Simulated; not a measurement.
# H4S2, a composed functional: a self-consistent calculation at fixed positions

Program: an electronic-structure code (development build), plane waves with its own PAW datasets. The cell is strained, with displaced atoms. It was generated, and needn't be a real material.

## Input

Lengths are in Å, energies in eV and positions fractional. Keys for the starting density, mixing and convergence are left out.

```yaml
crystal:
  lattice:
    - [-2.927828, 6.016878, 3.007599]
    - [2.733763, -0.035493, 2.88452]
    - [2.771675, 2.967065, -0.073405]
  atoms:
    - { symbol: H, position: [0.131847, 0.442779, 0.261903] }
    - { symbol: H, position: [0.643633, 0.895024, 0.276412] }
    - { symbol: H, position: [0.351249, 0.155673, 0.820977] }
    - { symbol: H, position: [0.869815, 0.666109, 0.76703] }
    - { symbol: S, position: [0.964144, 0.993322, 0.031224] }
    - { symbol: S, position: [0.504834, 0.505719, 0.98146] }
kpoints:
  mp_grid: { grid: [3, 5, 5], shift: [0.0, 0.5, 0.0] }
magnetization:
  spin_polarized: false
scf:
  occupations: { method: fermi_dirac, width: 0.0145 }
  lower_state_search: "off"
hamiltonian:
  pseudopotentials: { kind: paw }
  xc: { exchange: { rpw86: 0.64, b88: 0.36 }, correlation: lda }
basis:
  ecutwfc: 420
```

## Result

- Free energy: -1916.6524 eV per cell, -319.4421 eV per atom (its zero depends on the PAW datasets)
- Energy extrapolated to zero smearing: -1916.6524 eV per cell
- Valence electrons: 16
- k-points at the start of the run: 38
- Spin: not polarised

Electrons near each atom are the smooth valence density's integral over a sphere (radii in Å: H 0.66, S 1.32). The spheres may overlap, only waves up to 11 Å⁻¹ are summed, and the values aren't ionic charges.

| Atom | Electrons |
|---|---|
| H 1 | 0.42 |
| H 2 | 0.43 |
| H 3 | 0.43 |
| H 4 | 0.43 |
| S 5 | 4.82 |
| S 6 | 4.81 |

Long-wave Fourier components of the smooth valence density, as the integral over the cell of the density times exp(-iG·r), in electrons:

| h k l | d, Å | Re | Im |
|---|---|---|---|
| 1 0 0 | 6.872 | -0.02 | 1.25 |
| 1 0 1 | 3.584 | -0.05 | -0.38 |
| 0 1 0 | 3.509 | -0.07 | 0.46 |
| 2 0 0 | 3.436 | 5.47 | 1.18 |
| 0 0 1 | 3.398 | 6.16 | -0.29 |
| 0 1 1 | 3.350 | 0.13 | -0.83 |
| 1 -1 0 | 3.336 | 6.01 | 0.56 |
| 1 1 1 | 3.282 | 5.89 | 0.37 |
| 2 0 1 | 2.996 | 2.80 | 1.30 |
| 1 1 0 | 2.950 | 2.71 | 1.12 |
| 1 -1 -1 | 2.799 | 2.44 | -0.39 |
| 1 0 -1 | 2.694 | -0.23 | 0.91 |
| 2 1 1 | 2.683 | -0.09 | 0.57 |
| 2 -1 0 | 2.665 | -0.34 | 0.92 |

This state isn't known to be the ground state.
